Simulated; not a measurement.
# ClLuO4Bi2, a composed functional: a self-consistent calculation at fixed positions

Program: an electronic-structure code (development build), plane waves with its own PAW datasets. The cell is a known structure type with other elements put in, at an estimated volume, with no exact symmetry. It was generated, and needn't be a real material.

## Input

Lengths are in Å, energies in eV and positions fractional. Keys for the starting density, mixing and convergence are left out.

```yaml
crystal:
  lattice:
    - [3.88748349, 0.0072001, 0.00059606]
    - [0.0072001, 3.89313, -0.00327131]
    - [0.00138041, -0.00757767, 9.0019655]
  atoms:
    - { symbol: Cl, position: [0.005514, 0.037504, 0.511679] }
    - { symbol: Lu, position: [0.018057, 0.970133, 0.002478] }
    - { symbol: O, position: [0.52088, 0.048937, 0.850186] }
    - { symbol: O, position: [0.035259, 0.49399, 0.862531] }
    - { symbol: O, position: [0.554743, 0.937623, 0.164784] }
    - { symbol: O, position: [0.009402, 0.526812, 0.171266] }
    - { symbol: Bi, position: [0.52354, 0.425105, 0.731653] }
    - { symbol: Bi, position: [0.479362, 0.616667, 0.283853] }
kpoints:
  mp_grid: { grid: [5, 5, 2], shift: [0.0, 0.5, 0.5] }
magnetization:
  spin_polarized: false
scf:
  occupations: { method: fermi_dirac }
  lower_state_search: "off"
hamiltonian:
  pseudopotentials: { kind: paw }
  xc: { exchange: slater, correlation: lda }
basis:
  ecutwfc: 420
```

## Result

- Free energy: -41931.8880 eV per cell, -5241.4860 eV per atom (its zero depends on the PAW datasets)
- Energy extrapolated to zero smearing: -41931.8880 eV per cell
- Valence electrons: 86
- k-points at the start of the run: 25
- Spin: not polarised

Electrons near each atom are the smooth valence density's integral over a sphere (radii in Å: Cl 1.28, Lu 1.40, O 0.95, Bi 1.40). The spheres may overlap, only waves up to 11 Å⁻¹ are summed, and the values aren't ionic charges.

| Atom | Electrons |
|---|---|
| Cl 1 | 6.14 |
| Lu 2 | 22.89 |
| O 3 | 5.83 |
| O 4 | 5.66 |
| O 5 | 6.00 |
| O 6 | 5.67 |
| Bi 7 | 13.15 |
| Bi 8 | 13.68 |

Long-wave Fourier components of the smooth valence density, as its integral over the cell times exp(-iG·r), in electrons:

| h k l | d, Å | Re | Im |
|---|---|---|---|
| 0 0 1 | 9.002 | 25.6 | -0.71 |
| 0 0 2 | 4.501 | -2.55 | 1.81 |
| 0 1 0 | 3.893 | 7.00 | 5.73 |
| 1 0 0 | 3.888 | 4.91 | -1.22 |
| 0 1 -1 | 3.575 | 2.55 | 5.01 |
| 0 1 1 | 3.571 | 30.2 | 3.07 |
| 1 0 1 | 3.569 | 16.6 | -2.24 |
| 1 0 -1 | 3.568 | 18.7 | -0.78 |
| 0 0 3 | 3.001 | 4.00 | 2.85 |
| 0 1 -2 | 2.947 | 31.0 | 2.45 |
| 1 0 2 | 2.942 | 37.0 | -5.27 |
| 0 1 2 | 2.942 | 32.4 | -1.88 |
| 1 0 -2 | 2.942 | 32.7 | -0.47 |
| 1 1 0 | 2.756 | 15.5 | 1.98 |

This state isn't known to be the ground state.
